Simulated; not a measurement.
# Te8Li16, r2SCAN: a self-consistent calculation at fixed positions

Program: an electronic-structure code (development build), plane waves with its own PAW datasets. The cell is disordered. It was generated, and needn't be a real material.

## Input

Lengths are in Å, energies in eV and positions fractional. Keys for the starting density, mixing and convergence are left out.

```yaml
crystal:
  lattice:
    - [7.895229, 0.788151, 1.533051]
    - [1.105847, 8.678928, -1.166055]
    - [-0.428351, -0.731743, 8.888008]
  atoms:
    - { symbol: Te, position: [0.225085, 0.14908, 0.532824] }
    - { symbol: Te, position: [0.614831, 0.063315, 0.387495] }
    - { symbol: Te, position: [0.376047, 0.846538, 0.839146] }
    - { symbol: Te, position: [0.688821, 0.340573, 0.604616] }
    - { symbol: Te, position: [0.32142, 0.031104, 0.180371] }
    - { symbol: Te, position: [0.95572, 0.509284, 0.715146] }
    - { symbol: Te, position: [0.127977, 0.248993, 0.87855] }
    - { symbol: Te, position: [0.239701, 0.80911, 0.380747] }
    - { symbol: Li, position: [0.606448, 0.573971, 0.907192] }
    - { symbol: Li, position: [0.679076, 0.324839, 0.242635] }
    - { symbol: Li, position: [0.977141, 0.039342, 0.021573] }
    - { symbol: Li, position: [0.109748, 0.710011, 0.989194] }
    - { symbol: Li, position: [0.49075, 0.106168, 0.723199] }
    - { symbol: Li, position: [0.304322, 0.494097, 0.137377] }
    - { symbol: Li, position: [0.589032, 0.751483, 0.219337] }
    - { symbol: Li, position: [0.031124, 0.457798, 0.36741] }
    - { symbol: Li, position: [0.892643, 0.514986, 0.094687] }
    - { symbol: Li, position: [0.69984, 0.707968, 0.588649] }
    - { symbol: Li, position: [0.321016, 0.428788, 0.724899] }
    - { symbol: Li, position: [0.437289, 0.558132, 0.483421] }
    - { symbol: Li, position: [0.957969, 0.14202, 0.347314] }
    - { symbol: Li, position: [0.626556, 0.079437, 0.995076] }
    - { symbol: Li, position: [0.901774, 0.784004, 0.337632] }
    - { symbol: Li, position: [0.877912, 0.056044, 0.703926] }
kpoints:
  mp_grid: { grid: [3, 2, 2], shift: [0.5, 0.5, 0.5] }
magnetization:
  spin_polarized: false
scf:
  occupations: { method: fermi_dirac }
  lower_state_search: "off"
hamiltonian:
  pseudopotentials: { kind: paw }
  xc: r2scan
basis:
  ecutwfc: 500
```

## Result

- Free energy: -59246.9806 eV per cell, -2468.6242 eV per atom (its zero depends on the PAW datasets)
- Energy extrapolated to zero smearing: -59246.8319 eV per cell
- Valence electrons: 176
- k-points at the start of the run: 6
- Spin: not polarised

Electrons near each atom are the smooth valence density's integral over a sphere (radii in Å: Te 1.40, Li 1.40). The spheres may overlap, only waves up to 11 Å⁻¹ are summed, and the values aren't ionic charges.

| Atom | Electrons |
|---|---|
| Te 1 | 14.14 |
| Te 2 | 14.12 |
| Te 3 | 14.09 |
| Te 4 | 14.14 |
| Te 5 | 14.08 |
| Te 6 | 14.11 |
| Te 7 | 14.12 |
| Te 8 | 14.09 |
| Li 9 | 2.46 |
| Li 10 | 2.42 |
| Li 11 | 2.45 |
| Li 12 | 2.37 |
| Li 13 | 2.52 |
| Li 14 | 2.37 |
| Li 15 | 2.51 |
| Li 16 | 2.37 |
| Li 17 | 2.52 |
| Li 18 | 2.40 |
| Li 19 | 2.54 |
| Li 20 | 2.42 |
| Li 21 | 2.55 |
| Li 22 | 2.42 |
| Li 23 | 2.53 |
| Li 24 | 2.34 |

Long-wave Fourier components of the smooth valence density, as the integral over the cell of the density times exp(-iG·r), in electrons:

| h k l | d, Å | Re | Im |
|---|---|---|---|
| 0 0 1 | 8.565 | -23.1 | 11.2 |
| 0 1 0 | 8.383 | 22.0 | -18.9 |
| 1 0 0 | 7.794 | -4.99 | -28.0 |
| 0 1 -1 | 6.922 | -15.0 | 39.5 |
| 1 1 0 | 6.502 | -15.8 | -36.9 |
| 1 0 1 | 6.378 | 0.35 | 1.99 |
| 0 1 1 | 5.356 | 11.2 | -18.7 |
| 1 0 -1 | 5.299 | 11.1 | -24.9 |
| 1 1 -1 | 5.285 | -25.8 | -0.97 |
| 1 -1 0 | 5.148 | -34.4 | -17.9 |
| 1 1 1 | 5.079 | 5.65 | -19.3 |
| 1 -1 1 | 5.072 | 1.20 | 18.3 |
| 0 0 2 | 4.282 | -8.01 | 14.8 |
| 0 1 -2 | 4.273 | 24.7 | -32.4 |

This state isn't known to be the ground state.
